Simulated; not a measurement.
# Ba3Yb4O9, PBE: a self-consistent calculation at fixed positions

Program: an electronic-structure code (development build), plane waves with its own PAW datasets. The cell is strained, with displaced atoms. It was generated, and needn't be a real material.

## Input

Lengths are in Å, energies in eV and positions fractional. Keys for the starting density, mixing and convergence are left out.

```yaml
crystal:
  lattice:
    - [5.894413, 0.019967, -0.056564]
    - [-2.929915, 5.100915, 0.066351]
    - [-0.089103, -3.346976, 7.984361]
  atoms:
    - { symbol: Ba, position: [0.032556, 0.016936, 0.026715] }
    - { symbol: Ba, position: [0.215366, 0.357465, 0.523728] }
    - { symbol: Ba, position: [0.625297, 0.182914, 0.768221] }
    - { symbol: Yb, position: [0.412175, 0.820376, 0.297093] }
    - { symbol: Yb, position: [0.854663, 0.723023, 0.6117] }
    - { symbol: Yb, position: [0.756801, 0.512929, 0.224832] }
    - { symbol: Yb, position: [0.320149, 0.628075, 0.935622] }
    - { symbol: O, position: [0.213808, 0.173468, 0.77807] }
    - { symbol: O, position: [0.604585, 0.768457, 0.810772] }
    - { symbol: O, position: [0.027866, 0.563888, 0.782588] }
    - { symbol: O, position: [0.123805, 0.704428, 0.447019] }
    - { symbol: O, position: [0.69645, 0.787228, 0.43524] }
    - { symbol: O, position: [0.586559, 0.29085, 0.435011] }
    - { symbol: O, position: [0.072666, 0.498625, 0.146559] }
    - { symbol: O, position: [0.638091, 0.722485, 0.128076] }
    - { symbol: O, position: [0.398964, 0.05944, 0.129229] }
kpoints:
  mp_grid: { grid: [4, 4, 3], shift: [0.0, 0.0, 0.0] }
magnetization:
  spin_polarized: false
scf:
  occupations: { method: fermi_dirac }
  lower_state_search: "off"
hamiltonian:
  pseudopotentials: { kind: paw }
  xc: pbe
basis:
  ecutwfc: 420
```

## Result

- Free energy: -78152.8454 eV per cell, -4884.5528 eV per atom (its zero depends on the PAW datasets)
- Energy extrapolated to zero smearing: -78152.3839 eV per cell
- Valence electrons: 180
- k-points at the start of the run: 26
- Spin: not polarised

Electrons near each atom are the smooth valence density's integral over a sphere (radii in Å: Ba 1.40, Yb 1.40, O 0.95). The spheres may overlap, only waves up to 11 Å⁻¹ are summed, and the values aren't ionic charges.

| Atom | Electrons |
|---|---|
| Ba 1 | 7.67 |
| Ba 2 | 7.47 |
| Ba 3 | 7.57 |
| Yb 4 | 22.67 |
| Yb 5 | 22.48 |
| Yb 6 | 22.51 |
| Yb 7 | 22.71 |
| O 8 | 5.67 |
| O 9 | 5.77 |
| O 10 | 5.79 |
| O 11 | 5.71 |
| O 12 | 5.78 |
| O 13 | 5.67 |
| O 14 | 5.82 |
| O 15 | 5.79 |
| O 16 | 5.72 |

Long-wave Fourier components of the smooth valence density, as its integral over the cell times exp(-iG·r), in electrons:

| h k l | d, Å | Re | Im |
|---|---|---|---|
| 0 0 1 | 8.008 | 1.18 | -14.8 |
| 1 -1 0 | 5.004 | -7.33 | -5.41 |
| 1 0 0 | 4.999 | -12.9 | 3.98 |
| 0 1 -1 | 4.983 | -13.3 | -9.26 |
| 0 1 0 | 4.728 | -28.6 | 54.1 |
| 1 0 -1 | 4.727 | -15.1 | -42.3 |
| 1 -1 1 | 4.646 | -18.0 | 43.3 |
| 0 0 2 | 4.004 | -16.6 | 0.48 |
| 1 -1 -1 | 3.930 | -0.37 | 1.85 |
| 1 0 1 | 3.879 | -1.50 | -1.13 |
| 0 1 -2 | 3.864 | 6.56 | -3.36 |
| 0 1 1 | 3.527 | 0.74 | -0.28 |
| 1 0 -2 | 3.520 | -17.7 | 6.87 |
| 1 -1 2 | 3.453 | -15.2 | -6.80 |

This state isn't known to be the ground state.
